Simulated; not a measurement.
# Ni4B2O8, r2SCAN: a self-consistent calculation at fixed positions

Program: an electronic-structure code (development build), plane waves with its own PAW datasets. The cell is a known structure type with other elements put in, at an estimated volume. It was generated, and needn't be a real material.

## Input

Lengths are in Å, energies in eV and positions fractional. Keys for the starting density, mixing and convergence are left out.

```yaml
crystal:
  lattice:
    - [0.0, 3.859807, 3.859807]
    - [3.859807, 0.0, 3.859807]
    - [3.859807, 3.859807, 0.0]
  atoms:
    - { symbol: Ni, position: [0.5, 0.5, 0.5] }
    - { symbol: Ni, position: [0.0, 0.5, 0.5] }
    - { symbol: Ni, position: [0.5, 0.5, 0.0] }
    - { symbol: Ni, position: [0.5, 0.0, 0.5] }
    - { symbol: B, position: [0.125, 0.125, 0.125] }
    - { symbol: B, position: [0.875, 0.875, 0.875] }
    - { symbol: O, position: [0.2439, 0.2439, 0.2439] }
    - { symbol: O, position: [0.2317, 0.7561, 0.7561] }
    - { symbol: O, position: [0.2439, 0.2439, 0.7683] }
    - { symbol: O, position: [0.7561, 0.2317, 0.7561] }
    - { symbol: O, position: [0.7683, 0.2439, 0.2439] }
    - { symbol: O, position: [0.7561, 0.7561, 0.7561] }
    - { symbol: O, position: [0.2439, 0.7683, 0.2439] }
    - { symbol: O, position: [0.7561, 0.7561, 0.2317] }
kpoints:
  mp_grid: { grid: [4, 4, 4], shift: [0.0, 0.0, 0.0] }
magnetization:
  spin_polarized: false
scf:
  occupations: { method: fermi_dirac, width: 0.0488 }
  lower_state_search: "off"
hamiltonian:
  pseudopotentials: { kind: paw }
  xc: r2scan
basis:
  ecutwfc: 500
```

## Result

- Free energy: -28238.9189 eV per cell, -2017.0656 eV per atom (its zero depends on the PAW datasets)
- Energy extrapolated to zero smearing: -28238.8589 eV per cell
- Valence electrons: 126
- k-points at the start of the run: 8
- Spin: not polarised

Electrons near each atom are the smooth valence density's integral over a sphere (radii in Å: Ni 1.38, B 1.15, O 0.95). The spheres may overlap, only waves up to 11 Å⁻¹ are summed, and the values aren't ionic charges.

| Atom | Electrons |
|---|---|
| Ni 1 | 18.36 |
| Ni 2 | 18.36 |
| Ni 3 | 18.36 |
| Ni 4 | 18.36 |
| B 5 | 3.70 |
| B 6 | 3.70 |
| O 7 | 5.79 |
| O 8 | 5.79 |
| O 9 | 5.79 |
| O 10 | 5.79 |
| O 11 | 5.79 |
| O 12 | 5.79 |
| O 13 | 5.79 |
| O 14 | 5.79 |

Long-wave Fourier components of the smooth valence density, as its integral over the cell times exp(-iG·r), in electrons:

| h k l | d, Å | Re | Im |
|---|---|---|---|
| 0 0 1 | 4.457 | -26.0 | 0.00 |
| 0 1 0 | 4.457 | -26.0 | 0.00 |
| 1 0 0 | 4.457 | -26.0 | 0.00 |
| 1 1 1 | 4.457 | 26.0 | 0.00 |
| 0 1 -1 | 2.729 | 1.96 | 0.00 |
| 1 0 -1 | 2.729 | 1.96 | 0.00 |
| 1 1 2 | 2.729 | -1.96 | 0.00 |
| 1 2 1 | 2.729 | -1.96 | 0.00 |
| 1 -1 0 | 2.729 | 1.96 | 0.00 |
| 2 1 1 | 2.729 | -1.96 | 0.00 |
| 0 1 2 | 2.328 | -24.9 | 0.00 |
| 0 2 1 | 2.328 | -24.9 | 0.00 |
| 1 0 2 | 2.328 | -24.9 | 0.00 |
| 1 1 -1 | 2.328 | 24.9 | 0.00 |

This state isn't known to be the ground state.
